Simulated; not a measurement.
# HfAg2Sn2, BLYP: a self-consistent calculation at fixed positions

Program: an electronic-structure code (development build), plane waves with its own PAW datasets. The cell is a known structure type with other elements put in, then strained and with its atoms displaced. It was generated, and needn't be a real material.

## Input

Lengths are in Å, energies in eV and positions fractional. Keys for the starting density, mixing and convergence are left out.

```yaml
crystal:
  lattice:
    - [0.025918, 4.507183, 0.025251]
    - [4.893024, 0.025918, 0.120918]
    - [2.316809, 2.236759, -5.043269]
  atoms:
    - { symbol: Hf, position: [0.9845, 0.983123, 0.008818] }
    - { symbol: Ag, position: [0.76958, 0.251399, 0.501896] }
    - { symbol: Ag, position: [0.257807, 0.764411, 0.491811] }
    - { symbol: Sn, position: [0.391768, 0.367381, 0.236567] }
    - { symbol: Sn, position: [0.617333, 0.610676, 0.758097] }
kpoints:
  mp_grid: { grid: [4, 4, 4], shift: [0.5, 0.5, 0.5] }
magnetization:
  spin_polarized: false
scf:
  occupations: { method: fermi_dirac }
  lower_state_search: "off"
hamiltonian:
  pseudopotentials: { kind: paw }
  xc: blyp
basis:
  ecutwfc: 420
```

## Result

- Free energy: -43034.6446 eV per cell, -8606.9289 eV per atom (its zero depends on the PAW datasets)
- Energy extrapolated to zero smearing: -43034.5946 eV per cell
- Valence electrons: 92
- k-points at the start of the run: 32
- Spin: not polarised

Electrons near each atom are the smooth valence density's integral over a sphere (radii in Å: Hf 1.40, Ag 1.40, Sn 1.40). The spheres may overlap, only waves up to 11 Å⁻¹ are summed, and the values aren't ionic charges.

| Atom | Electrons |
|---|---|
| Hf 1 | 23.63 |
| Ag 2 | 18.24 |
| Ag 3 | 18.24 |
| Sn 4 | 12.57 |
| Sn 5 | 12.57 |

Long-wave Fourier components of the smooth valence density, as its integral over the cell times exp(-iG·r), in electrons:

| h k l | d, Å | Re | Im |
|---|---|---|---|
| 0 0 1 | 5.111 | -9.07 | -1.84 |
| 0 1 0 | 4.502 | 6.91 | 1.12 |
| 0 1 1 | 4.322 | 5.06 | -0.27 |
| 1 0 0 | 4.141 | 5.92 | 2.36 |
| 1 0 1 | 4.107 | 4.00 | 1.18 |
| 1 1 1 | 3.331 | 9.03 | 6.90 |
| 1 -1 0 | 3.296 | 8.98 | -0.89 |
| 0 1 -1 | 2.867 | 24.8 | 3.35 |
| 1 1 0 | 2.848 | 41.9 | 0.15 |
| 1 -1 1 | 2.805 | 40.5 | -1.47 |
| 1 1 2 | 2.736 | 40.0 | -0.72 |
| 1 -1 -1 | 2.736 | 41.4 | -0.77 |
| 1 0 -1 | 2.732 | 24.8 | 2.08 |
| 0 1 2 | 2.729 | 24.8 | 0.86 |

This state isn't known to be the ground state.
